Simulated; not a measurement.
# Ag2Te4Ga2, a composed functional: a self-consistent calculation at fixed positions

Program: an electronic-structure code (development build), plane waves with its own PAW datasets. The cell matches entry 1509354 of the Crystallography Open Database, at 1.038 times its volume per atom.

## Input

Lengths are in Å, energies in eV and positions fractional. Keys for the starting density, mixing and convergence are left out.

```yaml
crystal:
  lattice:
    - [0.0, 6.367623, 0.0]
    - [6.367623, 0.0, 0.0]
    - [3.183811, 3.183811, -6.045596]
  atoms:
    - { symbol: Ag, position: [0.0, 0.0, 0.0] }
    - { symbol: Ag, position: [0.75, 0.25, 0.5] }
    - { symbol: Te, position: [0.375, 0.385, 0.75] }
    - { symbol: Te, position: [0.615, 0.125, 0.25] }
    - { symbol: Te, position: [0.875, 0.865, 0.75] }
    - { symbol: Te, position: [0.135, 0.625, 0.25] }
    - { symbol: Ga, position: [0.5, 0.5, 0.0] }
    - { symbol: Ga, position: [0.25, 0.75, 0.5] }
kpoints:
  mp_grid: { grid: [3, 3, 3], shift: [0.0, 0.0, 0.0] }
magnetization:
  spin_polarized: false
scf:
  occupations: { method: methfessel_paxton, width: 0.0695 }
  lower_state_search: "off"
hamiltonian:
  pseudopotentials: { kind: paw }
  xc: { exchange: { rpw86: 0.74, slater: 0.26 }, correlation: pbe }
basis:
  ecutwfc: 420
```

## Result

- Free energy: -50559.9385 eV per cell, -6319.9923 eV per atom (its zero depends on the PAW datasets)
- Energy extrapolated to zero smearing: -50559.9383 eV per cell
- Valence electrons: 128
- k-points at the start of the run: 6
- Spin: not polarised

Electrons near each atom are the smooth valence density's integral over a sphere (radii in Å: Ag 1.40, Te 1.40, Ga 1.40). The spheres may overlap, only waves up to 11 Å⁻¹ are summed, and the values aren't ionic charges.

| Atom | Electrons |
|---|---|
| Ag 1 | 18.11 |
| Ag 2 | 18.11 |
| Te 3 | 14.15 |
| Te 4 | 14.15 |
| Te 5 | 14.15 |
| Te 6 | 14.15 |
| Ga 7 | 11.98 |
| Ga 8 | 11.98 |

Long-wave Fourier components of the smooth valence density, as its integral over the cell times exp(-iG·r), in electrons:

| h k l | d, Å | Re | Im |
|---|---|---|---|
| 0 1 0 | 5.634 | 4.13 | -4.13 |
| 0 1 1 | 5.634 | 4.13 | 4.13 |
| 1 0 0 | 5.634 | 4.13 | 4.13 |
| 1 0 1 | 5.634 | 4.13 | -4.13 |
| 1 1 0 | 3.611 | 48.1 | 43.2 |
| 1 1 2 | 3.611 | 48.1 | -43.2 |
| 1 -1 1 | 3.611 | 48.1 | 43.2 |
| 1 -1 -1 | 3.611 | 48.1 | -43.2 |
| 1 0 -1 | 3.405 | 5.07 | -5.07 |
| 0 1 2 | 3.405 | 5.07 | -5.07 |
| 0 1 -1 | 3.405 | 5.07 | 5.07 |
| 1 0 2 | 3.405 | 5.07 | 5.07 |
| 0 2 1 | 3.184 | 5.65 | 0.00 |
| 2 0 1 | 3.184 | 5.65 | 0.00 |

This state isn't known to be the ground state.
